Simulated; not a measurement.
# Cu2Yb2Ge2, PBE: a self-consistent calculation at fixed positions

Program: an electronic-structure code (development build), plane waves with its own PAW datasets. The cell is strained, with displaced atoms. It was generated, and needn't be a real material.

## Input

Lengths are in Å, energies in eV and positions fractional. Keys for the starting density, mixing and convergence are left out.

```yaml
crystal:
  lattice:
    - [2.141333, 3.606733, -0.01895]
    - [-1.982923, 3.515275, -0.011448]
    - [-0.012532, -0.029318, 7.043831]
  atoms:
    - { symbol: Cu, position: [0.31055, 0.351183, 0.70735] }
    - { symbol: Cu, position: [0.683912, 0.617598, 0.206382] }
    - { symbol: Yb, position: [0.98728, 0.024167, 0.98997] }
    - { symbol: Yb, position: [0.035815, 0.992319, 0.506836] }
    - { symbol: Ge, position: [0.335175, 0.349194, 0.266025] }
    - { symbol: Ge, position: [0.644043, 0.681185, 0.791521] }
kpoints:
  mp_grid: { grid: [5, 5, 3], shift: [0.0, 0.5, 0.0] }
magnetization:
  spin_polarized: false
scf:
  occupations: { method: fermi_dirac }
  lower_state_search: "off"
hamiltonian:
  pseudopotentials: { kind: paw }
  xc: pbe
basis:
  ecutwfc: 420
```

## Result

- Free energy: -49432.6421 eV per cell, -8238.7737 eV per atom (its zero depends on the PAW datasets)
- Energy extrapolated to zero smearing: -49432.4839 eV per cell
- Valence electrons: 114
- k-points at the start of the run: 38
- Spin: not polarised

Electrons near each atom are the smooth valence density's integral over a sphere (radii in Å: Cu 1.40, Yb 1.40, Ge 1.40). The spheres may overlap, only waves up to 11 Å⁻¹ are summed, and the values aren't ionic charges.

| Atom | Electrons |
|---|---|
| Cu 1 | 18.84 |
| Cu 2 | 18.90 |
| Yb 3 | 22.26 |
| Yb 4 | 22.17 |
| Ge 5 | 13.26 |
| Ge 6 | 13.30 |

Long-wave Fourier components of the smooth valence density, as the integral over the cell of the density times exp(-iG·r), in electrons:

| h k l | d, Å | Re | Im |
|---|---|---|---|
| 0 0 1 | 7.044 | 2.13 | 2.00 |
| 1 0 0 | 3.637 | 11.6 | -3.62 |
| 1 1 0 | 3.558 | 13.4 | -5.74 |
| 0 0 2 | 3.522 | -10.6 | -7.92 |
| 0 1 0 | 3.500 | 4.18 | -2.88 |
| 1 0 -1 | 3.241 | -11.4 | 14.3 |
| 1 0 1 | 3.222 | 9.56 | 16.9 |
| 1 1 -1 | 3.187 | 8.15 | -7.05 |
| 1 1 1 | 3.165 | -7.66 | -10.3 |
| 0 1 -1 | 3.136 | -5.81 | 0.09 |
| 0 1 1 | 3.132 | 3.16 | 11.3 |
| 1 0 -2 | 2.539 | 49.0 | -2.82 |
| 1 0 2 | 2.521 | 44.1 | 1.90 |
| 1 1 -2 | 2.514 | 43.7 | -7.29 |

This state isn't known to be the ground state.
